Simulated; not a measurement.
# CrPb6K2Sr, r2SCAN: a self-consistent calculation at fixed positions

Program: an electronic-structure code (development build), plane waves with its own PAW datasets. The cell is a known structure type with other elements put in, at an estimated volume. It was generated, and needn't be a real material.

## Input

Lengths are in Å, energies in eV and positions fractional. Keys for the starting density, mixing and convergence are left out.

```yaml
crystal:
  lattice:
    - [0.0, 4.958099, 4.958099]
    - [4.958099, 0.0, 4.958099]
    - [4.958099, 4.958099, 0.0]
  atoms:
    - { symbol: Cr, position: [0.0, 0.0, 0.0] }
    - { symbol: Pb, position: [0.7707, 0.2293, 0.2293] }
    - { symbol: Pb, position: [0.2293, 0.7707, 0.2293] }
    - { symbol: Pb, position: [0.2293, 0.7707, 0.7707] }
    - { symbol: Pb, position: [0.7707, 0.2293, 0.7707] }
    - { symbol: Pb, position: [0.2293, 0.2293, 0.7707] }
    - { symbol: Pb, position: [0.7707, 0.7707, 0.2293] }
    - { symbol: K, position: [0.25, 0.25, 0.25] }
    - { symbol: K, position: [0.75, 0.75, 0.75] }
    - { symbol: Sr, position: [0.5, 0.5, 0.5] }
kpoints:
  mp_grid: { grid: [3, 3, 3], shift: [0.0, 0.0, 0.0] }
magnetization:
  spin_polarized: false
scf:
  occupations: { method: fermi_dirac }
  lower_state_search: "off"
hamiltonian:
  pseudopotentials: { kind: paw }
  xc: r2scan
basis:
  ecutwfc: 500
```

## Result

- Free energy: -81537.1371 eV per cell, -8153.7137 eV per atom (its zero depends on the PAW datasets)
- Energy extrapolated to zero smearing: -81537.0557 eV per cell
- Valence electrons: 126
- k-points at the start of the run: 4
- Spin: not polarised

Electrons near each atom are the smooth valence density's integral over a sphere (radii in Å: Cr 1.40, Pb 1.40, K 1.40, Sr 1.40). The spheres may overlap, only waves up to 11 Å⁻¹ are summed, and the values aren't ionic charges.

| Atom | Electrons |
|---|---|
| Cr 1 | 15.27 |
| Pb 2 | 12.41 |
| Pb 3 | 12.41 |
| Pb 4 | 12.41 |
| Pb 5 | 12.41 |
| Pb 6 | 12.41 |
| Pb 7 | 12.41 |
| K 8 | 7.91 |
| K 9 | 7.91 |
| Sr 10 | 8.81 |

Long-wave Fourier components of the smooth valence density, as its integral over the cell times exp(-iG·r), in electrons:

| h k l | d, Å | Re | Im |
|---|---|---|---|
| 0 0 1 | 5.725 | 13.5 | 0.00 |
| 0 1 0 | 5.725 | 13.5 | 0.00 |
| 1 0 0 | 5.725 | 13.5 | 0.00 |
| 1 1 1 | 5.725 | 13.5 | 0.00 |
| 0 1 1 | 4.958 | 28.0 | 0.00 |
| 1 0 1 | 4.958 | 28.0 | 0.00 |
| 1 1 0 | 4.958 | 28.0 | 0.00 |
| 1 2 1 | 3.506 | 11.3 | 0.00 |
| 2 1 1 | 3.506 | 11.3 | 0.00 |
| 0 1 -1 | 3.506 | 11.3 | 0.00 |
| 1 0 -1 | 3.506 | 11.3 | 0.00 |
| 1 1 2 | 3.506 | 11.3 | 0.00 |
| 1 -1 0 | 3.506 | 11.3 | 0.00 |
| 0 1 2 | 2.990 | 3.16 | 0.00 |

This state isn't known to be the ground state.
